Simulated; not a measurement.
# Au8In4Rb2, PBEsol: a self-consistent calculation at fixed positions

Program: an electronic-structure code (development build), plane waves with its own PAW datasets. The cell is a known structure type with other elements put in, at an estimated volume, with no exact symmetry. It was generated, and needn't be a real material.

## Input

Lengths are in Å, energies in eV and positions fractional. Keys for the starting density, mixing and convergence are left out.

```yaml
crystal:
  lattice:
    - [-4.46739804, 4.45249891, 4.14896405]
    - [4.42828153, -4.44014991, 4.0940079]
    - [4.45505398, 4.42780585, -4.13577817]
  atoms:
    - { symbol: Au, position: [0.999051, 0.548414, 0.8422] }
    - { symbol: Au, position: [0.416711, 0.610148, 0.478045] }
    - { symbol: Au, position: [0.660394, 0.164916, 0.198197] }
    - { symbol: Au, position: [0.232012, 0.025779, 0.518641] }
    - { symbol: Au, position: [0.508754, 0.290548, 0.527705] }
    - { symbol: Au, position: [0.048106, 0.500313, 0.230806] }
    - { symbol: Au, position: [0.790728, 0.966025, 0.464549] }
    - { symbol: Au, position: [0.263543, 0.785317, 0.800507] }
    - { symbol: In, position: [0.687812, 0.126968, 0.759372] }
    - { symbol: In, position: [0.14701, 0.35299, 0.448603] }
    - { symbol: In, position: [0.307851, 0.841288, 0.233044] }
    - { symbol: In, position: [0.867951, 0.644193, 0.509274] }
    - { symbol: Rb, position: [0.282187, 0.25847, 0.993462] }
    - { symbol: Rb, position: [0.699653, 0.745169, 0.980585] }
kpoints:
  mp_grid: { grid: [3, 3, 3], shift: [0.0, 0.0, 0.0] }
magnetization:
  spin_polarized: false
scf:
  occupations: { method: cold, width: 0.0538 }
  lower_state_search: "off"
hamiltonian:
  pseudopotentials: { kind: paw }
  xc: pbesol
basis:
  ecutwfc: 420
```

## Result

- Free energy: -132586.5376 eV per cell, -9470.4670 eV per atom (its zero depends on the PAW datasets)
- Energy extrapolated to zero smearing: -132586.5364 eV per cell
- Valence electrons: 222
- k-points at the start of the run: 14
- Spin: not polarised

Electrons near each atom are the smooth valence density's integral over a sphere (radii in Å: Au 1.40, In 1.40, Rb 1.40). The spheres may overlap, only waves up to 11 Å⁻¹ are summed, and the values aren't ionic charges.

| Atom | Electrons |
|---|---|
| Au 1 | 18.18 |
| Au 2 | 18.45 |
| Au 3 | 17.79 |
| Au 4 | 18.27 |
| Au 5 | 18.28 |
| Au 6 | 18.22 |
| Au 7 | 17.82 |
| Au 8 | 18.13 |
| In 9 | 11.48 |
| In 10 | 12.42 |
| In 11 | 11.73 |
| In 12 | 11.51 |
| Rb 13 | 7.50 |
| Rb 14 | 7.51 |

Long-wave Fourier components of the smooth valence density, as its integral over the cell times exp(-iG·r), in electrons:

| h k l | d, Å | Re | Im |
|---|---|---|---|
| 1 -1 0 | 6.289 | -46.8 | -2.31 |
| 0 0 1 | 6.272 | -50.2 | -5.40 |
| 1 0 -1 | 6.071 | 10.4 | 5.00 |
| 1 0 0 | 6.050 | -0.40 | -16.2 |
| 0 1 -1 | 6.032 | 6.01 | 6.52 |
| 0 1 0 | 6.014 | -5.04 | 3.55 |
| 1 -1 -1 | 4.441 | -48.8 | -1.23 |
| 1 -1 1 | 4.440 | -15.4 | 2.36 |
| 1 1 -1 | 4.121 | -16.5 | -14.2 |
| 2 -1 -1 | 3.595 | -7.95 | 8.32 |
| 2 -1 0 | 3.591 | -27.1 | 7.33 |
| 1 0 -2 | 3.585 | -25.4 | -18.6 |
| 0 1 -2 | 3.577 | 21.9 | 6.54 |
| 1 0 1 | 3.572 | 16.0 | 6.28 |

This state isn't known to be the ground state.
